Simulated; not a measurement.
# CaO4CNa, PBE: a self-consistent calculation at fixed positions

Program: an electronic-structure code (development build), plane waves with its own PAW datasets. The system is an isolated atom, molecule or cluster in a periodic box.

## Input

Lengths are in Å, energies in eV and positions fractional. Keys for the starting density, mixing and convergence are left out.

```yaml
crystal:
  lattice:
    - [14.206868, 0.0, 0.0]
    - [0.0, 16.143951, 0.0]
    - [0.0, 0.0, 14.144685]
  atoms:
    - { symbol: Ca, position: [0.557560637, 0.535486094, 0.545123185] }
    - { symbol: O, position: [0.482350939, 0.422169638, 0.612071448] }
    - { symbol: C, position: [0.437566336, 0.399118323, 0.540269432] }
    - { symbol: O, position: [0.386230615, 0.339887504, 0.546190445] }
    - { symbol: O, position: [0.446675331, 0.438407953, 0.468219463] }
    - { symbol: Na, position: [0.613769385, 0.660112496, 0.387928552] }
    - { symbol: O, position: [0.47177037, 0.620012064, 0.433743463] }
kpoints:
  mp_grid: { grid: [1, 1, 1], shift: [0.0, 0.0, 0.0] }
magnetization:
  spin_polarized: true
scf:
  occupations: { method: fermi_dirac }
hamiltonian:
  pseudopotentials: { kind: paw }
  xc: pbe
basis:
  ecutwfc: 420
```

## Result

- Free energy: -5819.3502 eV per cell, -831.3357 eV per atom (its zero depends on the PAW datasets)
- Energy extrapolated to zero smearing: -5819.3045 eV per cell
- Valence electrons: 47
- k-points at the start of the run: 1
- Spin: collinear
- Total spin moment of the cell: about 1.0 μB

Electrons near each atom are the smooth valence density's integral over a sphere (radii in Å: Ca 1.40, O 0.95, C 1.06, Na 1.40). The spheres may overlap, only waves up to 11 Å⁻¹ are summed, and the values aren't ionic charges. The spin moments are the program's own, from other spheres that don't overlap.

| Atom | Electrons | Spin moment, μB |
|---|---|---|
| Ca 1 | 8.43 | -0.01 |
| O 2 | 5.96 | 0.09 |
| C 3 | 6.83 | -0.01 |
| O 4 | 5.94 | 0.19 |
| O 5 | 6.01 | 0.10 |
| Na 6 | 8.26 | -0.01 |
| O 7 | 5.36 | 0.41 |

Long-wave Fourier components of the smooth valence density, as its integral over the cell times exp(-iG·r), in electrons:

| h k l | d, Å | Re | Im |
|---|---|---|---|
| 0 1 0 | 16.144 | -35.6 | 0.79 |
| 1 0 0 | 14.207 | -41.3 | -0.85 |
| 0 0 1 | 14.145 | -41.2 | -0.08 |
| 1 1 0 | 10.665 | 22.2 | 0.16 |
| 1 -1 0 | 10.665 | 41.6 | 1.21 |
| 0 1 1 | 10.639 | 40.6 | -1.39 |
| 0 1 -1 | 10.639 | 22.2 | 1.82 |
| 1 0 1 | 10.024 | 39.9 | 1.06 |
| 1 0 -1 | 10.024 | 32.6 | 2.25 |
| 1 1 1 | 8.516 | -29.1 | 1.86 |
| 1 1 -1 | 8.516 | -10.7 | -4.28 |
| 1 -1 1 | 8.516 | -30.5 | -0.23 |
| 1 -1 -1 | 8.516 | -42.5 | -1.61 |
| 0 2 0 | 8.072 | 10.6 | 0.60 |

This state isn't known to be the ground state.
